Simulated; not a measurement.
# BiNaF6, PBE: a self-consistent calculation at fixed positions

Program: an electronic-structure code (development build), plane waves with its own PAW datasets. The cell is strained, with displaced atoms. It was generated, and needn't be a real material.

## Input

Lengths are in Å, energies in eV and positions fractional. Keys for the starting density, mixing and convergence are left out.

```yaml
crystal:
  lattice:
    - [5.461135, -0.100173, -0.02141]
    - [-2.817319, 4.852719, 0.002449]
    - [0.038048, -3.210562, 5.036813]
  atoms:
    - { symbol: Bi, position: [0.000711, 0.990919, 0.996654] }
    - { symbol: Na, position: [0.508825, 0.005515, 0.498658] }
    - { symbol: F, position: [0.398237, 0.208604, 0.238865] }
    - { symbol: F, position: [0.027312, 0.424951, 0.243454] }
    - { symbol: F, position: [0.820426, 0.844754, 0.234414] }
    - { symbol: F, position: [0.608826, 0.794137, 0.764893] }
    - { symbol: F, position: [0.970761, 0.57538, 0.761434] }
    - { symbol: F, position: [0.188811, 0.158701, 0.755605] }
kpoints:
  mp_grid: { grid: [4, 5, 4], shift: [0.5, 0.5, 0.5] }
magnetization:
  spin_polarized: false
scf:
  occupations: { method: fermi_dirac }
  lower_state_search: "off"
hamiltonian:
  pseudopotentials: { kind: paw }
  xc: pbe
basis:
  ecutwfc: 420
```

## Result

- Free energy: -18733.4067 eV per cell, -2341.6758 eV per atom (its zero depends on the PAW datasets)
- Energy extrapolated to zero smearing: -18733.4067 eV per cell
- Valence electrons: 66
- k-points at the start of the run: 40
- Spin: not polarised

Electrons near each atom are the smooth valence density's integral over a sphere (radii in Å: Bi 1.40, Na 1.40, F 0.96). The spheres may overlap, only waves up to 11 Å⁻¹ are summed, and the values aren't ionic charges.

| Atom | Electrons |
|---|---|
| Bi 1 | 13.27 |
| Na 2 | 8.14 |
| F 3 | 6.68 |
| F 4 | 6.65 |
| F 5 | 6.70 |
| F 6 | 6.69 |
| F 7 | 6.69 |
| F 8 | 6.66 |

Long-wave Fourier components of the smooth valence density, as the integral over the cell of the density times exp(-iG·r), in electrons:

| h k l | d, Å | Re | Im |
|---|---|---|---|
| 0 0 1 | 5.031 | 6.06 | 0.16 |
| 1 -1 0 | 4.599 | 10.3 | -0.85 |
| 0 1 -1 | 4.579 | 10.6 | 1.22 |
| 1 0 0 | 4.453 | 10.5 | 0.50 |
| 1 -1 1 | 4.053 | 15.9 | -0.20 |
| 0 1 0 | 4.044 | 16.1 | 0.19 |
| 1 0 -1 | 3.988 | 15.7 | -0.05 |
| 1 -1 -1 | 2.979 | 16.4 | -0.95 |
| 0 1 -2 | 2.972 | 16.1 | 0.59 |
| 1 0 1 | 2.923 | 15.6 | 0.10 |
| 1 -2 1 | 2.806 | -0.55 | -0.69 |
| 2 -1 0 | 2.729 | -0.11 | -0.83 |
| 1 1 -1 | 2.718 | -0.03 | 0.41 |
| 1 -1 2 | 2.553 | -5.97 | -0.52 |

This state isn't known to be the ground state.
